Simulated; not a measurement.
# Mg3SnO, a composed functional: a self-consistent calculation at fixed positions

Program: an electronic-structure code (development build), plane waves with its own PAW datasets. The cell is a known structure type with other elements put in, then strained and with its atoms displaced. It was generated, and needn't be a real material.

## Input

Lengths are in Å, energies in eV and positions fractional. Keys for the starting density, mixing and convergence are left out.

```yaml
crystal:
  lattice:
    - [4.442068, -0.065727, 0.009178]
    - [-0.065727, 4.088918, 0.150773]
    - [0.009178, 0.150773, 4.315079]
  atoms:
    - { symbol: Mg, position: [0.994121, 0.519364, 0.497927] }
    - { symbol: Mg, position: [0.510655, 0.003225, 0.490879] }
    - { symbol: Mg, position: [0.507983, 0.507422, 0.981814] }
    - { symbol: Sn, position: [0.000896, 0.002944, 0.987133] }
    - { symbol: O, position: [0.501731, 0.480826, 0.495798] }
kpoints:
  mp_grid: { grid: [4, 5, 4], shift: [0.5, 0.0, 0.5] }
magnetization:
  spin_polarized: false
scf:
  occupations: { method: gaussian, width: 0.0144 }
  lower_state_search: "off"
hamiltonian:
  pseudopotentials: { kind: paw }
  xc: { exchange: { b88: 0.17, pbe: 0.83 }, correlation: lda }
basis:
  ecutwfc: 420
```

## Result

- Free energy: -12471.6645 eV per cell, -2494.3329 eV per atom (its zero depends on the PAW datasets)
- Energy extrapolated to zero smearing: -12471.6645 eV per cell
- Valence electrons: 50
- k-points at the start of the run: 40
- Spin: not polarised

Electrons near each atom are the smooth valence density's integral over a sphere (radii in Å: Mg 1.40, Sn 1.40, O 0.95). The spheres may overlap, only waves up to 11 Å⁻¹ are summed, and the values aren't ionic charges.

| Atom | Electrons |
|---|---|
| Mg 1 | 9.10 |
| Mg 2 | 9.33 |
| Mg 3 | 9.14 |
| Sn 4 | 12.61 |
| O 5 | 5.79 |

Long-wave Fourier components of the smooth valence density, as its integral over the cell times exp(-iG·r), in electrons:

| h k l | d, Å | Re | Im |
|---|---|---|---|
| 1 0 0 | 4.440 | -2.68 | 1.28 |
| 0 0 1 | 4.306 | -2.84 | 1.09 |
| 0 1 0 | 4.080 | -2.72 | 0.38 |
| 1 0 1 | 3.101 | 5.94 | -0.18 |
| 1 0 -1 | 3.082 | 5.90 | -0.79 |
| 0 1 1 | 3.074 | 5.81 | -0.33 |
| 1 -1 0 | 3.052 | 5.89 | -1.33 |
| 1 1 0 | 2.959 | 5.57 | 0.84 |
| 0 1 -1 | 2.861 | 5.30 | 0.37 |
| 1 -1 -1 | 2.550 | 22.5 | -0.31 |
| 1 1 1 | 2.505 | 22.4 | -0.74 |
| 1 -1 1 | 2.434 | 21.8 | 2.93 |
| 1 1 -1 | 2.377 | 21.3 | -3.87 |
| 2 0 0 | 2.220 | 27.7 | -1.12 |

This state isn't known to be the ground state.
